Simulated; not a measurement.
# Br2O2Sc2Er3Ge2NiAl3, r2SCAN: a self-consistent calculation at fixed positions

Program: an electronic-structure code (development build), plane waves with its own PAW datasets. The cell is a stack of two films. It was generated, and needn't be a real material.

## Input

Lengths are in Å, energies in eV and positions fractional. Keys for the starting density, mixing and convergence are left out.

```yaml
crystal:
  lattice:
    - [8.388276, 0.040455, 0.065995]
    - [-0.018999, -3.732314, -0.033885]
    - [0.077627, 0.08487, 9.538577]
  atoms:
    - { symbol: Br, position: [0.139708, 0.263007, 0.142546] }
    - { symbol: Br, position: [0.499697, 0.73919, 0.238385] }
    - { symbol: O, position: [0.854586, 0.765364, 0.072392] }
    - { symbol: O, position: [0.818707, 0.287788, 0.300441] }
    - { symbol: Sc, position: [0.962693, 0.786364, 0.263885] }
    - { symbol: Sc, position: [0.690203, 0.281829, 0.151975] }
    - { symbol: Er, position: [0.401809, 0.350461, 0.805509] }
    - { symbol: Er, position: [0.002505, 0.345878, 0.579559] }
    - { symbol: Er, position: [0.901806, 0.351235, 0.920634] }
    - { symbol: Ge, position: [0.112563, 0.802387, 0.784131] }
    - { symbol: Ge, position: [0.595876, 0.860099, 0.948216] }
    - { symbol: Ni, position: [0.595281, 0.334052, 0.553214] }
    - { symbol: Al, position: [0.346169, 0.889651, 0.579379] }
    - { symbol: Al, position: [0.72819, 0.84548, 0.725088] }
    - { symbol: Al, position: [0.684937, 0.852689, 0.441145] }
kpoints:
  mp_grid: { grid: [2, 5, 2], shift: [0.5, 0.5, 0.0] }
magnetization:
  spin_polarized: false
scf:
  occupations: { method: fermi_dirac, width: 0.0135 }
  lower_state_search: standard
hamiltonian:
  pseudopotentials: { kind: paw }
  xc: r2scan
basis:
  ecutwfc: 500
```

## Result

- Free energy: -63374.5271 eV per cell, -4224.9685 eV per atom (its zero depends on the PAW datasets)
- Energy extrapolated to zero smearing: -63374.4988 eV per cell
- Valence electrons: 169
- k-points at the start of the run: 10
- Spin: not polarised

Electrons near each atom are the smooth valence density's integral over a sphere (radii in Å: Br 1.40, O 0.95, Sc 1.40, Er 1.40, Ge 1.40, Ni 1.38, Al 1.40). The spheres may overlap, only waves up to 11 Å⁻¹ are summed, and the values aren't ionic charges.

| Atom | Electrons |
|---|---|
| Br 1 | 6.22 |
| Br 2 | 6.26 |
| O 3 | 5.73 |
| O 4 | 5.79 |
| Sc 5 | 9.74 |
| Sc 6 | 10.35 |
| Er 7 | 20.04 |
| Er 8 | 19.98 |
| Er 9 | 20.22 |
| Ge 10 | 13.09 |
| Ge 11 | 13.21 |
| Ni 12 | 17.75 |
| Al 13 | 1.88 |
| Al 14 | 2.12 |
| Al 15 | 2.30 |

Long-wave Fourier components of the smooth valence density, as its integral over the cell times exp(-iG·r), in electrons:

| h k l | d, Å | Re | Im |
|---|---|---|---|
| 0 0 1 | 9.537 | 14.1 | 27.6 |
| 1 0 0 | 8.387 | 12.5 | 27.7 |
| 1 0 1 | 6.348 | 20.1 | 2.24 |
| 1 0 -1 | 6.249 | -20.1 | 10.6 |
| 0 0 2 | 4.768 | -0.55 | -0.05 |
| 2 0 0 | 4.194 | 37.8 | -1.56 |
| 1 0 2 | 4.174 | 3.95 | 21.2 |
| 1 0 -2 | 4.117 | -5.78 | 30.9 |
| 2 0 1 | 3.861 | -13.9 | 35.8 |
| 2 0 -1 | 3.817 | -9.82 | 0.28 |
| 0 1 0 | 3.732 | -24.9 | -31.9 |
| 0 1 -1 | 3.496 | -6.02 | 28.6 |
| 0 1 1 | 3.454 | 23.9 | 2.65 |
| 1 -1 0 | 3.422 | -15.0 | -5.62 |

This state isn't known to be the ground state.
